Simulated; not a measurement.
# RuAl, a composed functional: a self-consistent calculation at fixed positions

Program: an electronic-structure code (development build), plane waves with its own PAW datasets. The cell is a known structure type with other elements put in, then strained and with its atoms displaced. It was generated, and needn't be a real material.

## Input

Lengths are in Å, energies in eV and positions fractional. Keys for the starting density, mixing and convergence are left out.

```yaml
crystal:
  lattice:
    - [2.946331, -0.006662, 0.020803]
    - [-0.006662, 2.954862, -0.003696]
    - [0.020803, -0.003696, 2.952935]
  atoms:
    - { symbol: Ru, position: [0.493867, 0.523176, 0.483462] }
    - { symbol: Al, position: [0.023741, 0.985378, 0.005625] }
kpoints:
  mp_grid: { grid: [4, 4, 4], shift: [0, 0, 0] }
magnetization:
  spin_polarized: false
scf:
  occupations: { method: fermi_dirac, width: 0.0101 }
hamiltonian:
  pseudopotentials: { kind: paw }
  xc: { preset: r2scan0, exx: 0.291 }
basis:
  ecutwfc: 500
```

## Result

The hybrid ran on the mesh above. Its free energy and density were then corrected to a 6×6×6 mesh, by adding the change that an r2SCAN run showed between the two meshes.

- Free energy: -6430.7056 eV per cell, -3215.3528 eV per atom (its zero depends on the PAW datasets)
- Valence electrons: 19
- k-points at the start of the run: 36
- Spin: not polarised

Electrons near each atom are the smooth valence density's integral over a sphere (radii in Å: Ru 1.40, Al 1.40). The spheres may overlap, only waves up to 11 Å⁻¹ are summed, and the values aren't ionic charges.

| Atom | Electrons |
|---|---|
| Ru 1 | 15.56 |
| Al 2 | 2.80 |

Long-wave Fourier components of the smooth valence density, as its integral over the cell times exp(-iG·r), in electrons:

| h k l | d, Å | Re | Im |
|---|---|---|---|
| 0 1 0 | 2.955 | -8.99 | 1.47 |
| 0 0 1 | 2.953 | -9.01 | -1.03 |
| 1 0 0 | 2.946 | -9.08 | -0.47 |
| 1 0 1 | 2.100 | 6.03 | 0.89 |
| 0 1 -1 | 2.091 | 5.84 | -1.52 |
| 1 -1 0 | 2.091 | 5.94 | 1.14 |
| 0 1 1 | 2.086 | 6.01 | -0.26 |
| 1 1 0 | 2.082 | 5.97 | -0.65 |
| 1 0 -1 | 2.071 | 5.92 | -0.38 |
| 1 -1 1 | 1.716 | -4.28 | -1.17 |
| 1 1 1 | 1.708 | -4.42 | 0.03 |
| 1 -1 -1 | 1.697 | -4.34 | -0.30 |
| 1 1 -1 | 1.695 | -4.25 | 0.88 |
| 0 2 0 | 1.477 | 2.69 | -0.86 |

This state isn't known to be the ground state.
